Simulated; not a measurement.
# SeF2Yb2, r2SCAN: a self-consistent calculation at fixed positions

Program: an electronic-structure code (development build), plane waves with its own PAW datasets. The cell is a slab in vacuum. It was generated, and needn't be a real material.

## Input

Lengths are in Å, energies in eV and positions fractional. Keys for the starting density, mixing and convergence are left out.

```yaml
crystal:
  lattice:
    - [6.775218, 0.0, 0.0]
    - [0.000578, -3.797127, 0.0]
    - [0.0, 0.0, 11.269698]
  atoms:
    - { symbol: Se, position: [0.998167, 0.414723, 0.24733] }
    - { symbol: F, position: [0.606034, 0.436799, 0.06284] }
    - { symbol: F, position: [0.387626, 0.935537, 0.145139] }
    - { symbol: Yb, position: [0.295557, 0.444951, 0.043184] }
    - { symbol: Yb, position: [0.72281, 0.933782, 0.143373] }
kpoints:
  mp_grid: { grid: [3, 5, 1], shift: [0.0, 0.5, 0.0] }
magnetization:
  spin_polarized: true
scf:
  occupations: { method: gaussian, width: 0.1145 }
hamiltonian:
  pseudopotentials: { kind: paw }
  xc: r2scan
basis:
  ecutwfc: 500
```

## Result

- Free energy: -34716.2102 eV per cell, -6943.2420 eV per atom (its zero depends on the PAW datasets)
- Energy extrapolated to zero smearing: -34716.1919 eV per cell
- Valence electrons: 78
- k-points at the start of the run: 8
- Spin: collinear
- Total spin moment of the cell: about 1.0 μB

Electrons near each atom are the smooth valence density's integral over a sphere (radii in Å: Se 1.40, F 0.96, Yb 1.40). The spheres may overlap, only waves up to 11 Å⁻¹ are summed, and the values aren't ionic charges. The spin moments are the program's own, from other spheres that don't overlap.

| Atom | Electrons | Spin moment, μB |
|---|---|---|
| Se 1 | 14.98 | 0.10 |
| F 2 | 6.81 | 0.00 |
| F 3 | 6.76 | 0.01 |
| Yb 4 | 22.10 | 0.14 |
| Yb 5 | 22.04 | 0.32 |

Long-wave Fourier components of the smooth valence density, as its integral over the cell times exp(-iG·r), in electrons:

| h k l | d, Å | Re | Im |
|---|---|---|---|
| 0 0 1 | 11.270 | 47.3 | -48.1 |
| 1 0 0 | 6.775 | -5.17 | 0.45 |
| 1 0 1 | 5.807 | -6.45 | -9.60 |
| 1 0 -1 | 5.807 | -24.7 | -1.26 |
| 0 0 2 | 5.635 | 1.75 | -42.9 |
| 1 0 2 | 4.332 | -11.7 | -3.01 |
| 1 0 -2 | 4.332 | -27.4 | -30.5 |
| 0 1 0 | 3.797 | -11.3 | -5.18 |
| 0 0 3 | 3.757 | -8.14 | -17.0 |
| 0 1 1 | 3.598 | -9.28 | -2.30 |
| 0 1 -1 | 3.598 | -6.91 | -2.12 |
| 2 0 0 | 3.388 | -17.3 | 4.14 |
| 1 1 0 | 3.313 | -17.5 | 18.9 |
| 1 -1 0 | 3.312 | 1.65 | 29.8 |

This state isn't known to be the ground state.
